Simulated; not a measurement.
# IrSi3Te, PBEsol: a self-consistent calculation at fixed positions

Program: an electronic-structure code (development build), plane waves with its own PAW datasets. The cell is a known structure type with other elements put in, then strained and with its atoms displaced. It was generated, and needn't be a real material.

## Input

Lengths are in Å, energies in eV and positions fractional. Keys for the starting density, mixing and convergence are left out.

```yaml
crystal:
  lattice:
    - [-0.004115, 4.207167, -0.003926]
    - [4.10478, -0.004115, 0.028252]
    - [2.017878, 2.106035, -4.886419]
  atoms:
    - { symbol: Ir, position: [0.983201, 0.971878, 0.019779] }
    - { symbol: Si, position: [0.741962, 0.703316, 0.49008] }
    - { symbol: Si, position: [0.542032, 0.084737, 0.752805] }
    - { symbol: Si, position: [0.115937, 0.63037, 0.76881] }
    - { symbol: Te, position: [0.323814, 0.337972, 0.342862] }
kpoints:
  mp_grid: { grid: [5, 5, 4], shift: [0.0, 0.5, 0.0] }
magnetization:
  spin_polarized: false
scf:
  occupations: { method: fermi_dirac }
  lower_state_search: "off"
hamiltonian:
  pseudopotentials: { kind: paw }
  xc: pbesol
basis:
  ecutwfc: 420
```

## Result

- Free energy: -20563.8416 eV per cell, -4112.7683 eV per atom (its zero depends on the PAW datasets)
- Energy extrapolated to zero smearing: -20563.7940 eV per cell
- Valence electrons: 45
- k-points at the start of the run: 51
- Spin: not polarised

Electrons near each atom are the smooth valence density's integral over a sphere (radii in Å: Ir 1.40, Si 1.40, Te 1.40). The spheres may overlap, only waves up to 11 Å⁻¹ are summed, and the values aren't ionic charges.

| Atom | Electrons |
|---|---|
| Ir 1 | 16.38 |
| Si 2 | 3.79 |
| Si 3 | 3.84 |
| Si 4 | 3.76 |
| Te 5 | 14.05 |

Long-wave Fourier components of the smooth valence density, as its integral over the cell times exp(-iG·r), in electrons:

| h k l | d, Å | Re | Im |
|---|---|---|---|
| 0 0 1 | 4.898 | 4.52 | -7.52 |
| 1 0 1 | 3.868 | 7.67 | 7.09 |
| 1 0 0 | 3.863 | 6.61 | -7.70 |
| 0 1 0 | 3.804 | 5.84 | -5.24 |
| 0 1 1 | 3.768 | 7.45 | 9.48 |
| 1 -1 0 | 2.941 | 17.9 | -0.59 |
| 1 1 1 | 2.935 | 18.0 | 1.07 |
| 1 0 2 | 2.582 | 16.6 | -0.69 |
| 1 0 -1 | 2.577 | 16.1 | 2.28 |
| 0 1 -1 | 2.572 | 16.3 | 2.08 |
| 0 1 2 | 2.539 | 15.7 | -1.36 |
| 1 -1 1 | 2.534 | 3.90 | -9.62 |
| 1 1 0 | 2.527 | 2.85 | 9.68 |
| 1 -1 -1 | 2.509 | 2.47 | 7.59 |

This state isn't known to be the ground state.
